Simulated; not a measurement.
# La2Pd2K2O6, PBE: a self-consistent calculation at fixed positions

Program: an electronic-structure code (development build), plane waves with its own PAW datasets. The cell is a slab in vacuum. It was generated, and needn't be a real material.

## Input

Lengths are in Å, energies in eV and positions fractional. Keys for the starting density, mixing and convergence are left out.

```yaml
crystal:
  lattice:
    - [4.214292, 0.0, 0.0]
    - [-2.277158, 6.334918, 0.0]
    - [0.0, 0.0, 23.93696249]
  atoms:
    - { symbol: La, position: [0.895855, 0.586822, 0.62535553] }
    - { symbol: La, position: [0.342541, 0.721503, 0.37464447] }
    - { symbol: Pd, position: [0.031942, 0.096205, 0.42065023] }
    - { symbol: Pd, position: [0.219431, 0.256458, 0.58167248] }
    - { symbol: K, position: [0.50334, 0.91172, 0.52093549] }
    - { symbol: K, position: [0.741546, 0.435679, 0.4831935] }
    - { symbol: O, position: [0.097017, 0.96382, 0.61080336] }
    - { symbol: O, position: [0.188635, 0.381716, 0.39552152] }
    - { symbol: O, position: [0.697094, 0.268918, 0.59131314] }
    - { symbol: O, position: [0.55324, 0.063576, 0.41543947] }
    - { symbol: O, position: [0.357741, 0.537761, 0.56310157] }
    - { symbol: O, position: [0.957753, 0.802799, 0.43428725] }
kpoints:
  mp_grid: { grid: [5, 3, 1], shift: [0.5, 0.5, 0.0] }
magnetization:
  spin_polarized: false
scf:
  occupations: { method: fermi_dirac }
hamiltonian:
  pseudopotentials: { kind: paw }
  xc: pbe
basis:
  ecutwfc: 420
efield:
  axis: 3
  dipole_correction: true
  amplitude: 0.019
```

## Result

- Free energy: -32928.2167 eV per cell, -2744.0181 eV per atom (its zero depends on the PAW datasets)
- Energy extrapolated to zero smearing: -32928.1890 eV per cell
- Valence electrons: 112
- k-points at the start of the run: 8
- Spin: not polarised

Electrons near each atom are the smooth valence density's integral over a sphere (radii in Å: La 1.40, Pd 1.40, K 1.40, O 0.95). The spheres may overlap, only waves up to 11 Å⁻¹ are summed, and the values aren't ionic charges.

| Atom | Electrons |
|---|---|
| La 1 | 8.33 |
| La 2 | 8.33 |
| Pd 3 | 17.75 |
| Pd 4 | 17.80 |
| K 5 | 7.89 |
| K 6 | 7.90 |
| O 7 | 5.56 |
| O 8 | 5.65 |
| O 9 | 5.65 |
| O 10 | 5.61 |
| O 11 | 5.69 |
| O 12 | 5.65 |

Long-wave Fourier components of the smooth valence density, as its integral over the cell times exp(-iG·r), in electrons:

| h k l | d, Å | Re | Im |
|---|---|---|---|
| 0 0 1 | 23.937 | -94.8 | 0.77 |
| 0 0 2 | 11.969 | 51.4 | -0.90 |
| 0 0 3 | 7.979 | -1.65 | 0.14 |
| 0 1 0 | 6.335 | 6.03 | -15.7 |
| 0 1 1 | 6.124 | -0.45 | 6.37 |
| 0 1 -1 | 6.124 | -11.7 | 23.3 |
| 0 0 4 | 5.984 | -35.0 | 1.15 |
| 0 1 2 | 5.599 | -3.50 | 2.96 |
| 0 1 -2 | 5.599 | 14.5 | -25.6 |
| 0 1 3 | 4.961 | 6.22 | -12.2 |
| 0 1 -3 | 4.961 | -11.9 | 19.9 |
| 0 0 5 | 4.787 | 48.7 | -2.14 |
| 0 1 4 | 4.350 | -8.56 | 21.0 |
| 0 1 -4 | 4.350 | 4.03 | -6.89 |

This state isn't known to be the ground state.
